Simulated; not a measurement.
# In3Tb3Au3, a composed functional: a self-consistent calculation at fixed positions

Program: an electronic-structure code (development build), plane waves with its own PAW datasets. The cell is a slab in vacuum. It was generated, and needn't be a real material.

## Input

Lengths are in Å, energies in eV and positions fractional. Keys for the starting density, mixing and convergence are left out.

```yaml
crystal:
  lattice:
    - [3.935796, 0.0, 0.0]
    - [-0.107328, 7.767455, 0.0]
    - [0.0, 0.0, 23.16171826]
  atoms:
    - { symbol: In, position: [0.074747, 0.373757, 0.36698486] }
    - { symbol: In, position: [0.041524, 0.951625, 0.46389446] }
    - { symbol: In, position: [0.025054, 0.321361, 0.5215203] }
    - { symbol: Tb, position: [0.643491, 0.98155, 0.56564353] }
    - { symbol: Tb, position: [0.460122, 0.634031, 0.4561341] }
    - { symbol: Tb, position: [0.563008, 0.473551, 0.62271633] }
    - { symbol: Au, position: [0.483456, 0.207483, 0.45541117] }
    - { symbol: Au, position: [0.139251, 0.752855, 0.5399612] }
    - { symbol: Au, position: [0.038726, 0.188721, 0.63301514] }
kpoints:
  mp_grid: { grid: [5, 3, 1], shift: [0.0, 0.5, 0.0] }
magnetization:
  spin_polarized: false
scf:
  occupations: { method: fermi_dirac }
  lower_state_search: "off"
hamiltonian:
  pseudopotentials: { kind: paw }
  xc: { exchange: { pbe: 0.77, rpbe: 0.23 }, correlation: pbesol }
efield:
  axis: 3
  dipole_correction: true
basis:
  ecutwfc: 420
```

## Result

- Free energy: -86193.8104 eV per cell, -9577.0900 eV per atom (its zero depends on the PAW datasets)
- Energy extrapolated to zero smearing: -86192.5211 eV per cell
- Valence electrons: 153
- k-points at the start of the run: 8
- Spin: not polarised

Electrons near each atom are the smooth valence density's integral over a sphere (radii in Å: In 1.40, Tb 1.40, Au 1.40). The spheres may overlap, only waves up to 11 Å⁻¹ are summed, and the values aren't ionic charges.

| Atom | Electrons |
|---|---|
| In 1 | 11.32 |
| In 2 | 11.84 |
| In 3 | 11.68 |
| Tb 4 | 17.10 |
| Tb 5 | 17.02 |
| Tb 6 | 16.84 |
| Au 7 | 18.00 |
| Au 8 | 18.24 |
| Au 9 | 17.90 |

Long-wave Fourier components of the smooth valence density, as the integral over the cell of the density times exp(-iG·r), in electrons:

| h k l | d, Å | Re | Im |
|---|---|---|---|
| 0 0 1 | 23.162 | -132 | 18.2 |
| 0 0 2 | 11.581 | 80.1 | -24.9 |
| 0 1 0 | 7.768 | -1.76 | -19.2 |
| 0 0 3 | 7.721 | -26.7 | 16.0 |
| 0 1 1 | 7.364 | 1.77 | 15.5 |
| 0 1 -1 | 7.364 | -5.85 | 5.83 |
| 0 1 2 | 6.451 | 7.51 | 0.93 |
| 0 1 -2 | 6.451 | 13.3 | 16.0 |
| 0 0 4 | 5.790 | -4.68 | 2.26 |
| 0 1 3 | 5.476 | -20.1 | -16.0 |
| 0 1 -3 | 5.476 | -12.6 | -31.6 |
| 0 1 4 | 4.642 | 26.9 | 17.4 |
| 0 1 -4 | 4.642 | 2.01 | 31.2 |
| 0 0 5 | 4.632 | 8.97 | -19.1 |

This state isn't known to be the ground state. Spin polarisation was switched off, and a magnetic state may lie much lower.
